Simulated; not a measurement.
# Pb2Pt4O8, LDA: a self-consistent calculation at fixed positions

Program: an electronic-structure code (development build), plane waves with its own PAW datasets. The cell is strained, with displaced atoms. It was generated, and needn't be a real material.

## Input

Lengths are in Å, energies in eV and positions fractional. Keys for the starting density, mixing and convergence are left out.

```yaml
crystal:
  lattice:
    - [6.256121, 0.127279, 0.012383]
    - [-2.775651, 5.692869, -0.129118]
    - [-1.853246, -1.679344, 5.216782]
  atoms:
    - { symbol: Pb, position: [0.826679, 0.917372, 0.18478] }
    - { symbol: Pb, position: [0.251211, 0.144027, 0.896474] }
    - { symbol: Pt, position: [0.979458, 0.452732, 0.470942] }
    - { symbol: Pt, position: [0.499038, 0.938667, 0.475954] }
    - { symbol: Pt, position: [0.017385, 0.518853, 0.00676] }
    - { symbol: Pt, position: [0.508933, 0.536809, 0.566173] }
    - { symbol: O, position: [0.551075, 0.259564, 0.334785] }
    - { symbol: O, position: [0.403961, 0.696439, 0.684104] }
    - { symbol: O, position: [0.309879, 0.50988, 0.152744] }
    - { symbol: O, position: [0.645552, 0.501925, 0.836987] }
    - { symbol: O, position: [0.165069, 0.827739, 0.15221] }
    - { symbol: O, position: [0.817089, 0.115493, 0.81366] }
    - { symbol: O, position: [0.128799, 0.266989, 0.439568] }
    - { symbol: O, position: [0.838946, 0.736629, 0.542988] }
kpoints:
  mp_grid: { grid: [4, 4, 4], shift: [0.5, 0.5, 0.0] }
magnetization:
  spin_polarized: false
scf:
  occupations: { method: fermi_dirac }
  lower_state_search: "off"
hamiltonian:
  pseudopotentials: { kind: paw }
  xc: lda
basis:
  ecutwfc: 420
```

## Result

- Free energy: -76606.3508 eV per cell, -5471.8822 eV per atom (its zero depends on the PAW datasets)
- Energy extrapolated to zero smearing: -76606.2444 eV per cell
- Valence electrons: 148
- k-points at the start of the run: 32
- Spin: not polarised

Electrons near each atom are the smooth valence density's integral over a sphere (radii in Å: Pb 1.40, Pt 1.40, O 0.95). The spheres may overlap, only waves up to 11 Å⁻¹ are summed, and the values aren't ionic charges.

| Atom | Electrons |
|---|---|
| Pb 1 | 11.99 |
| Pb 2 | 11.87 |
| Pt 3 | 17.22 |
| Pt 4 | 17.10 |
| Pt 5 | 18.01 |
| Pt 6 | 19.16 |
| O 7 | 5.52 |
| O 8 | 6.02 |
| O 9 | 5.76 |
| O 10 | 5.99 |
| O 11 | 5.86 |
| O 12 | 5.56 |
| O 13 | 5.83 |
| O 14 | 5.55 |

Long-wave Fourier components of the smooth valence density, as the integral over the cell of the density times exp(-iG·r), in electrons:

| h k l | d, Å | Re | Im |
|---|---|---|---|
| 0 1 0 | 5.446 | -20.9 | 4.53 |
| 1 -1 0 | 5.262 | -5.60 | 11.9 |
| 0 0 1 | 5.184 | -19.0 | -2.54 |
| 1 0 0 | 5.139 | 1.61 | -1.22 |
| 1 0 -1 | 4.816 | 26.7 | 2.30 |
| 0 1 -1 | 4.554 | 3.04 | 3.56 |
| 1 -1 -1 | 3.951 | 2.26 | -20.7 |
| 1 -1 1 | 3.479 | 4.24 | -2.44 |
| 1 1 -1 | 3.341 | -13.5 | 6.92 |
| 0 1 1 | 3.268 | 6.84 | -10.4 |
| 1 -2 0 | 3.134 | 8.09 | 1.57 |
| 1 1 0 | 3.056 | -16.0 | -3.04 |
| 1 0 1 | 3.056 | 19.0 | -17.5 |
| 2 -1 -1 | 3.012 | -26.0 | 9.79 |

This state isn't known to be the ground state.
